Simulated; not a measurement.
# HoKSe2, PBE +U with spin-orbit coupling: a self-consistent calculation at fixed positions

Program: an electronic-structure code (development build), plane waves with its own PAW datasets. The cell is a known structure type with other elements put in, then strained and with its atoms displaced. It was generated, and needn't be a real material.

## Input

Lengths are in Å, energies in eV and positions fractional. Keys for the starting density, mixing and convergence are left out.

```yaml
crystal:
  lattice:
    - [4.052852, -0.020747, -0.001604]
    - [-2.044394, 3.523823, 0.001587]
    - [-2.035377, 1.183196, 7.433232]
  atoms:
    - { symbol: Ho, position: [0.411319, 0.42659, 0.481218], spin: 4, spin_axis: [-0.26104, 0.15175, 0.95333] }
    - { symbol: K, position: [0.992833, 0.054192, 0.996862] }
    - { symbol: Se, position: [0.283945, 0.729464, 0.698738] }
    - { symbol: Se, position: [0.719494, 0.235764, 0.28459] }
kpoints:
  mp_grid: { grid: [5, 5, 3], shift: [0.5, 0.5, 0.0] }
magnetization:
  noncollinear: true
  spin_orbit: true
scf:
  occupations: { method: gaussian, width: 0.0345 }
hamiltonian:
  pseudopotentials: { kind: paw_fr }
  xc: pbe
  hubbard:
    projectors: all-electron-ortho-atomic
    sites: [{ species: Ho, l: f, u_eff: 4.85 }]
basis:
  ecutwfc: 420
```

## Result

- Free energy: -23814.3840 eV per cell, -5953.5960 eV per atom (its zero depends on the PAW datasets)
- Energy extrapolated to zero smearing: -23814.3840 eV per cell
- Valence electrons: 62
- k-points at the start of the run: 75
- Spin: spinor wavefunctions
- Total spin moment of the cell: about (-3.2, 2.0, 0.1) μB

Electrons near each atom are the smooth valence density's integral over a sphere (radii in Å: Ho 1.40, K 1.40, Se 1.40). The spheres may overlap, only waves up to 11 Å⁻¹ are summed, and the values aren't ionic charges. The spin moments are the program's own, under a smooth weight round each atom that overlaps its neighbours', so an atom can show some of a neighbour's spin and they needn't add up to the total.

| Atom | Electrons | Spin moment (x, y, z), μB |
|---|---|---|
| Ho 1 | 18.87 | -3.07, 1.94, 0.13 |
| K 2 | 7.91 | 0.00, 0.00, 0.00 |
| Se 3 | 15.19 | 0.00, 0.00, 0.00 |
| Se 4 | 15.24 | 0.00, 0.00, 0.00 |

Eigenvalues of the Hubbard occupation matrices (spin and orbital together):

- Ho 1 4f: 0.00 0.01 0.02 0.03 1.00 1.00 1.00 1.00 1.00 1.00 1.00 1.00 1.00 1.00

Long-wave Fourier components of the smooth valence density, as its integral over the cell times exp(-iG·r), in electrons:

| h k l | d, Å | Re | Im |
|---|---|---|---|
| 0 0 1 | 7.432 | -19.0 | -2.48 |
| 0 0 2 | 3.716 | -0.45 | 1.56 |
| 1 -1 -1 | 3.483 | 1.87 | 0.41 |
| 0 1 0 | 3.470 | -8.22 | -8.50 |
| 1 0 0 | 3.453 | -11.5 | -7.43 |
| 1 -1 0 | 3.361 | -3.31 | 6.23 |
| 0 1 1 | 3.351 | -4.91 | 2.51 |
| 1 0 -1 | 3.336 | -2.29 | 7.59 |
| 1 -1 -2 | 2.981 | 33.3 | -3.66 |
| 0 1 -1 | 2.972 | 38.3 | 3.91 |
| 1 0 1 | 2.961 | 37.0 | 9.52 |
| 1 -1 1 | 2.765 | -7.04 | -0.91 |
| 0 1 2 | 2.760 | 5.52 | -7.18 |
| 1 0 -2 | 2.752 | 6.53 | -5.60 |

This state isn't known to be the ground state. An open f shell has many self-consistent states, and a run often ends in a higher one.
